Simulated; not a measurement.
# Bi2Rh4Ce2, PBE: a self-consistent calculation at fixed positions

Program: an electronic-structure code (development build), plane waves with its own PAW datasets. The cell is a known structure type with other elements put in, at an estimated volume. It was generated, and needn't be a real material.

## Input

Lengths are in Å, energies in eV and positions fractional. Keys for the starting density, mixing and convergence are left out.

```yaml
crystal:
  lattice:
    - [4.37704698, 0.0, 0.0]
    - [2.188524, -9.60149556, 0.0]
    - [0.0, 0.0, -4.40542394]
  atoms:
    - { symbol: Bi, position: [0.3203, 0.3594, 0.75] }
    - { symbol: Bi, position: [0.6797, 0.6406, 0.25] }
    - { symbol: Rh, position: [0.75019, 0.49962, 0.75], spin: 1.0 }
    - { symbol: Rh, position: [0.24981, 0.50038, 0.25], spin: 1.0 }
    - { symbol: Ce, position: [0.09897, 0.80206, 0.75], spin: 1.0 }
    - { symbol: Ce, position: [0.90103, 0.19794, 0.25], spin: 1.0 }
    - { symbol: Rh, position: [0.45339, 0.09322, 0.75], spin: 1.0 }
    - { symbol: Rh, position: [0.54661, 0.90678, 0.25], spin: 1.0 }
kpoints:
  mp_grid: { grid: [4, 2, 4], shift: [0.5, 0.5, 0.5] }
magnetization:
  spin_polarized: true
scf:
  occupations: { method: fermi_dirac, width: 0.0327 }
hamiltonian:
  pseudopotentials: { kind: paw }
  xc: pbe
basis:
  ecutwfc: 420
```

## Result

- Free energy: -63557.9884 eV per cell, -7944.7485 eV per atom (its zero depends on the PAW datasets)
- Energy extrapolated to zero smearing: -63557.9639 eV per cell
- Valence electrons: 122
- k-points at the start of the run: 8
- Spin: collinear
- Total spin moment of the cell: about 1.6 μB

Electrons near each atom are the smooth valence density's integral over a sphere (radii in Å: Bi 1.40, Rh 1.40, Ce 1.40). The spheres may overlap, only waves up to 11 Å⁻¹ are summed, and the values aren't ionic charges. The spin moments are the program's own, from other spheres that don't overlap.

| Atom | Electrons | Spin moment, μB |
|---|---|---|
| Bi 1 | 13.26 | 0.00 |
| Bi 2 | 13.26 | 0.00 |
| Rh 3 | 16.49 | 0.01 |
| Rh 4 | 16.49 | 0.01 |
| Ce 5 | 9.22 | 0.84 |
| Ce 6 | 9.22 | 0.84 |
| Rh 7 | 16.16 | -0.09 |
| Rh 8 | 16.16 | -0.09 |

Long-wave Fourier components of the smooth valence density, as its integral over the cell times exp(-iG·r), in electrons:

| h k l | d, Å | Re | Im |
|---|---|---|---|
| 0 1 0 | 9.601 | -16.1 | 0.00 |
| 0 2 0 | 4.801 | 22.1 | 0.00 |
| 1 0 0 | 4.268 | -23.2 | 0.00 |
| 1 1 0 | 4.268 | -23.2 | 0.00 |
| 0 1 1 | 4.004 | 17.5 | 0.00 |
| 0 1 -1 | 4.004 | -17.5 | 0.00 |
| 1 2 0 | 3.613 | -0.99 | 0.00 |
| 1 -1 0 | 3.613 | -0.99 | 0.00 |
| 0 2 1 | 3.246 | -2.03 | 0.00 |
| 0 2 -1 | 3.246 | 2.03 | 0.00 |
| 0 3 0 | 3.200 | -20.5 | 0.00 |
| 1 0 1 | 3.065 | 4.47 | 0.00 |
| 1 0 -1 | 3.065 | -4.47 | 0.00 |
| 1 1 1 | 3.065 | -4.47 | 0.00 |

This state isn't known to be the ground state. An open f shell has many self-consistent states, and a run often ends in a higher one.
